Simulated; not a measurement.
# YAs, a composed functional: a self-consistent calculation at fixed positions

Program: an electronic-structure code (development build), plane waves with its own PAW datasets. The cell is strained, with displaced atoms. It was generated, and needn't be a real material.

## Input

Lengths are in Å, energies in eV and positions fractional. Keys for the starting density, mixing and convergence are left out.

```yaml
crystal:
  lattice:
    - [0.08428, 2.863771, 2.921055]
    - [3.02878, 0.066347, 2.938988]
    - [3.080865, 2.933789, 0.014262]
  atoms:
    - { symbol: "Y", position: [0.959204, 0.009052, 0.07136] }
    - { symbol: As, position: [0.504078, 0.499711, 0.499762] }
kpoints:
  mp_grid: { grid: [5, 5, 5], shift: [0.5, 0.5, 0.5] }
magnetization:
  spin_polarized: false
scf:
  occupations: { method: fermi_dirac }
  lower_state_search: "off"
hamiltonian:
  pseudopotentials: { kind: paw }
  xc:
    exchange: { pbe: { weight: 1.0, kappa: 1.231, mu: 0.1001 } }
    correlation: lda
basis:
  ecutwfc: 420
```

## Result

- Free energy: -8652.1049 eV per cell, -4326.0524 eV per atom (its zero depends on the PAW datasets)
- Energy extrapolated to zero smearing: -8652.1033 eV per cell
- Valence electrons: 26
- k-points at the start of the run: 63
- Spin: not polarised

Electrons near each atom are the smooth valence density's integral over a sphere (radii in Å: Y 1.40, As 1.40). The spheres may overlap, only waves up to 11 Å⁻¹ are summed, and the values aren't ionic charges.

| Atom | Electrons |
|---|---|
| Y 1 | 8.86 |
| As 2 | 14.30 |

Long-wave Fourier components of the smooth valence density, as its integral over the cell times exp(-iG·r), in electrons:

| h k l | d, Å | Re | Im |
|---|---|---|---|
| 1 1 1 | 3.447 | -5.22 | -1.26 |
| 0 0 1 | 3.426 | -5.63 | -2.66 |
| 0 1 0 | 3.346 | -5.02 | -0.36 |
| 1 0 0 | 3.319 | -5.18 | 1.77 |
| 0 1 1 | 3.010 | 14.8 | -2.49 |
| 1 1 0 | 2.923 | 14.9 | 0.76 |
| 1 0 1 | 2.863 | 14.7 | -1.16 |
| 1 1 2 | 2.124 | 10.0 | -2.21 |
| 1 2 1 | 2.108 | 10.5 | -1.11 |
| 1 0 -1 | 2.086 | 9.79 | 1.81 |
| 0 1 -1 | 2.047 | 10.0 | 1.14 |
| 2 1 1 | 2.044 | 10.2 | -0.32 |
| 1 -1 0 | 2.028 | 9.99 | 0.71 |
| 1 2 2 | 1.831 | -4.68 | -1.51 |

This state isn't known to be the ground state.
